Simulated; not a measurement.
# LiZnP, a composed functional: a self-consistent calculation at fixed positions

Program: an electronic-structure code (development build), plane waves with its own PAW datasets. The cell is a slab in vacuum. It was generated, and needn't be a real material.

## Input

Lengths are in Å, energies in eV and positions fractional. Keys for the starting density, mixing and convergence are left out.

```yaml
crystal:
  lattice:
    - [3.988487, 0.0, 0.0]
    - [-1.994537, -3.483697, 0.0]
    - [0.0, 0.0, 18.74691543]
  atoms:
    - { symbol: Li, position: [0.190552, 0.863399, 0.45340792] }
    - { symbol: Zn, position: [0.489325, 0.510549, 0.54659208] }
    - { symbol: P, position: [0.845809, 0.207263, 0.4747637] }
kpoints:
  mp_grid: { grid: [5, 5, 1], shift: [0.0, 0.0, 0.0] }
magnetization:
  spin_polarized: false
scf:
  occupations: { method: gaussian, width: 0.0128 }
  lower_state_search: "off"
hamiltonian:
  pseudopotentials: { kind: paw }
  xc: { exchange: { pbe: 0.89, b88: 0.11 }, correlation: pbe }
efield:
  axis: 3
  dipole_correction: true
  amplitude: 0.044
basis:
  ecutwfc: 420
```

## Result

- Free energy: -4280.5304 eV per cell, -1426.8435 eV per atom (its zero depends on the PAW datasets)
- Energy extrapolated to zero smearing: -4280.5304 eV per cell
- Valence electrons: 20
- k-points at the start of the run: 13
- Spin: not polarised

Electrons near each atom are the smooth valence density's integral over a sphere (radii in Å: Li 1.40, Zn 1.40, P 1.39). The spheres may overlap, only waves up to 11 Å⁻¹ are summed, and the values aren't ionic charges.

| Atom | Electrons |
|---|---|
| Li 1 | 3.01 |
| Zn 2 | 10.89 |
| P 3 | 4.40 |

Long-wave Fourier components of the smooth valence density, as its integral over the cell times exp(-iG·r), in electrons:

| h k l | d, Å | Re | Im |
|---|---|---|---|
| 0 0 1 | 18.747 | -19.0 | 1.78 |
| 0 0 2 | 9.373 | 16.3 | -3.35 |
| 0 0 3 | 6.249 | -12.3 | 4.52 |
| 0 0 4 | 4.687 | 7.76 | -5.19 |
| 0 0 5 | 3.749 | -3.28 | 5.33 |
| 0 1 0 | 3.484 | -7.06 | -0.24 |
| 1 -1 0 | 3.462 | 6.42 | 1.28 |
| 1 0 0 | 3.461 | -6.87 | -0.46 |
| 0 1 1 | 3.425 | 6.61 | -2.75 |
| 0 1 -1 | 3.425 | 6.80 | 3.23 |
| 1 -1 1 | 3.404 | -6.64 | 1.78 |
| 1 -1 -1 | 3.404 | -5.55 | -4.22 |
| 1 0 1 | 3.404 | 6.49 | -2.50 |
| 1 0 -1 | 3.404 | 6.57 | 3.36 |

This state isn't known to be the ground state.
